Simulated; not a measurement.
# In4Bi, PBE: a self-consistent calculation at fixed positions

Program: an electronic-structure code (development build), plane waves with its own PAW datasets. The cell is a crystal's, with a point defect. It was generated, and needn't be a real material.

## Input

Lengths are in Å, energies in eV and positions fractional. Keys for the starting density, mixing and convergence are left out.

```yaml
crystal:
  lattice:
    - [5.47844, 0.011227, -0.017663]
    - [-2.729497, 4.735432, -0.037827]
    - [-0.021095, -0.064346, 6.505253]
  atoms:
    - { symbol: In, position: [0.929638, 0.946498, 0.053836] }
    - { symbol: In, position: [0.996192, 0.893614, 0.537815] }
    - { symbol: In, position: [0.340283, 0.684589, 0.731647] }
    - { symbol: In, position: [0.659964, 0.309643, 0.215032] }
    - { symbol: Bi, position: [0.445088, 0.684145, 0.18547] }
kpoints:
  mp_grid: { grid: [4, 4, 3], shift: [0.0, 0.0, 0.5] }
magnetization:
  spin_polarized: false
scf:
  occupations: { method: fermi_dirac }
  lower_state_search: "off"
hamiltonian:
  pseudopotentials: { kind: paw }
  xc: pbe
basis:
  ecutwfc: 420
```

## Result

- Free energy: -34785.1496 eV per cell, -6957.0299 eV per atom (its zero depends on the PAW datasets)
- Energy extrapolated to zero smearing: -34785.0939 eV per cell
- Valence electrons: 67
- k-points at the start of the run: 26
- Spin: not polarised

Electrons near each atom are the smooth valence density's integral over a sphere (radii in Å: In 1.40, Bi 1.40). The spheres may overlap, only waves up to 11 Å⁻¹ are summed, and the values aren't ionic charges.

| Atom | Electrons |
|---|---|
| In 1 | 11.57 |
| In 2 | 11.33 |
| In 3 | 11.33 |
| In 4 | 11.43 |
| Bi 5 | 13.03 |

Long-wave Fourier components of the smooth valence density, as its integral over the cell times exp(-iG·r), in electrons:

| h k l | d, Å | Re | Im |
|---|---|---|---|
| 0 0 1 | 6.504 | 5.91 | -12.7 |
| 1 0 0 | 4.752 | -2.14 | 0.74 |
| 0 1 0 | 4.740 | 5.24 | 19.8 |
| 1 -1 0 | 4.735 | 7.32 | 6.42 |
| 0 1 -1 | 3.867 | 7.81 | -4.02 |
| 1 0 -1 | 3.865 | -18.5 | -3.25 |
| 1 -1 1 | 3.836 | -2.72 | 5.89 |
| 1 -1 -1 | 3.820 | 5.10 | 9.29 |
| 1 0 1 | 3.809 | 7.93 | 12.5 |
| 0 1 1 | 3.795 | -9.10 | 0.27 |
| 0 0 2 | 3.252 | -7.62 | -20.2 |
| 1 1 0 | 2.742 | 28.8 | 4.34 |
| 2 -1 0 | 2.739 | 27.2 | -7.53 |
| 1 -2 0 | 2.733 | 28.2 | -12.0 |

This state isn't known to be the ground state.
